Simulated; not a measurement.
# Co2Cl4, a composed functional: a self-consistent calculation at fixed positions

Program: an electronic-structure code (development build), plane waves with its own PAW datasets. The cell is a known structure type with other elements put in, at an estimated volume. It was generated, and needn't be a real material.

## Input

Lengths are in Å, energies in eV and positions fractional. Keys for the starting density, mixing and convergence are left out.

```yaml
crystal:
  lattice:
    - [5.986544, 0.0, 0.0]
    - [0.0, 5.986544, 0.0]
    - [0.0, 0.0, 4.056952]
  atoms:
    - { symbol: Co, position: [0.0, 0.0, 0.0], spin: 3.0 }
    - { symbol: Co, position: [0.5, 0.5, 0.5], spin: -3.0 }
    - { symbol: Cl, position: [0.30346, 0.30346, 0.0] }
    - { symbol: Cl, position: [0.19654, 0.80346, 0.5] }
    - { symbol: Cl, position: [0.69654, 0.69654, 0.0] }
    - { symbol: Cl, position: [0.80346, 0.19654, 0.5] }
kpoints:
  mp_grid: { grid: [3, 3, 5], shift: [0, 0, 0] }
magnetization:
  spin_polarized: true
scf:
  occupations: { method: fermi_dirac, width: 0.0204 }
hamiltonian:
  pseudopotentials: { kind: paw }
  xc:
    exchange: pbe
    correlation: pbe
    exx: { coeff: 0.167, omega: 0.135 }
total_charge: 1
basis:
  ecutwfc: 420
```

## Result

- Free energy: -14576.4432 eV per cell, -2429.4072 eV per atom (its zero depends on the PAW datasets)
- Energy extrapolated to zero smearing: -14576.4432 eV per cell
- Valence electrons: 61
- k-points at the start of the run: 12
- Spin: collinear
- Total spin moment of the cell: about 1.0 μB

Electrons near each atom are the smooth valence density's integral over a sphere (radii in Å: Co 1.39, Cl 1.28). The spheres may overlap, only waves up to 11 Å⁻¹ are summed, and the values aren't ionic charges. The spin moments are the program's own, from other spheres that don't overlap.

| Atom | Electrons | Spin moment, μB |
|---|---|---|
| Co 1 | 15.47 | 3.03 |
| Co 2 | 15.59 | -2.70 |
| Cl 3 | 6.09 | 0.13 |
| Cl 4 | 6.09 | 0.18 |
| Cl 5 | 6.09 | 0.13 |
| Cl 6 | 6.09 | 0.18 |

Long-wave Fourier components of the smooth valence density, as its integral over the cell times exp(-iG·r), in electrons:

| h k l | d, Å | Re | Im |
|---|---|---|---|
| 0 1 0 | 5.987 | -0.07 | 0.00 |
| 1 0 0 | 5.987 | -0.07 | 0.00 |
| 1 1 0 | 4.233 | 29.9 | 0.00 |
| 1 -1 0 | 4.233 | 30.0 | 0.00 |
| 0 0 1 | 4.057 | -0.12 | 0.00 |
| 0 1 1 | 3.358 | 20.5 | 0.00 |
| 0 1 -1 | 3.358 | 20.5 | 0.00 |
| 1 0 1 | 3.358 | 20.5 | 0.00 |
| 1 0 -1 | 3.358 | 20.5 | 0.00 |
| 0 2 0 | 2.993 | 13.9 | 0.00 |
| 2 0 0 | 2.993 | 13.9 | 0.00 |
| 1 1 1 | 2.929 | -12.0 | 0.00 |
| 1 1 -1 | 2.929 | -12.0 | 0.00 |
| 1 -1 1 | 2.929 | 11.7 | 0.00 |

This state isn't known to be the ground state.
